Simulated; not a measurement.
# Se4Cr2, a composed functional: a self-consistent calculation at fixed positions

Program: an electronic-structure code (development build), plane waves with its own PAW datasets. The cell is a slab in vacuum. It was generated, and needn't be a real material.

## Input

Lengths are in Å, energies in eV and positions fractional. Keys for the starting density, mixing and convergence are left out.

```yaml
crystal:
  lattice:
    - [3.510389, 0.0, 0.0]
    - [1.071188, 11.250099, 0.0]
    - [0.0, 0.0, 15.274861]
  atoms:
    - { symbol: Se, position: [0.689003, 0.144864, 0.165682], spin: 0.0 }
    - { symbol: Se, position: [0.200872, 0.156836, 0.367467], spin: 0.0 }
    - { symbol: Se, position: [0.767878, 0.880105, 0.040039], spin: 0.0 }
    - { symbol: Se, position: [0.297587, 0.895276, 0.238831], spin: 0.0 }
    - { symbol: Cr, position: [0.228173, 0.021094, 0.101132], spin: 3.0 }
    - { symbol: Cr, position: [0.749127, 0.036792, 0.322016], spin: 3.0 }
kpoints:
  mp_grid: { grid: [5, 2, 1], shift: [0.5, 0.5, 0.0] }
magnetization:
  spin_polarized: true
scf:
  occupations: { method: cold, width: 0.0658 }
hamiltonian:
  pseudopotentials: { kind: paw }
  xc: { exchange: { b88: 0.82, rpbe: 0.18 }, correlation: pbe }
basis:
  ecutwfc: 420
```

## Result

- Free energy: -28685.4747 eV per cell, -4780.9125 eV per atom (its zero depends on the PAW datasets)
- Energy extrapolated to zero smearing: -28685.4721 eV per cell
- Valence electrons: 92
- k-points at the start of the run: 5
- Spin: collinear
- Total spin moment of the cell: about 4.0 μB

Electrons near each atom are the smooth valence density's integral over a sphere (radii in Å: Se 1.40, Cr 1.40). The spheres may overlap, only waves up to 11 Å⁻¹ are summed, and the values aren't ionic charges. The spin moments are the program's own, from other spheres that don't overlap.

| Atom | Electrons | Spin moment, μB |
|---|---|---|
| Se 1 | 15.00 | -0.25 |
| Se 2 | 15.06 | -0.23 |
| Se 3 | 14.83 | -0.40 |
| Se 4 | 14.87 | -0.32 |
| Cr 5 | 13.25 | 2.59 |
| Cr 6 | 13.25 | 2.56 |

Long-wave Fourier components of the smooth valence density, as its integral over the cell times exp(-iG·r), in electrons:

| h k l | d, Å | Re | Im |
|---|---|---|---|
| 0 0 1 | 15.275 | 18.8 | -65.3 |
| 0 1 0 | 11.250 | 68.0 | -9.91 |
| 0 1 1 | 9.058 | 3.94 | -35.2 |
| 0 1 -1 | 9.058 | 27.3 | 61.6 |
| 0 0 2 | 7.637 | -14.7 | -9.69 |
| 0 1 2 | 6.319 | -2.36 | -0.83 |
| 0 1 -2 | 6.319 | -19.9 | 16.8 |
| 0 2 0 | 5.625 | 18.1 | -7.57 |
| 0 2 1 | 5.279 | -3.26 | 2.85 |
| 0 2 -1 | 5.279 | 18.6 | 29.4 |
| 0 0 3 | 5.092 | 12.0 | -13.1 |
| 0 1 3 | 4.639 | 0.21 | -4.70 |
| 0 1 -3 | 4.639 | 19.2 | 13.8 |
| 0 2 2 | 4.529 | 6.80 | 2.95 |

This state isn't known to be the ground state.
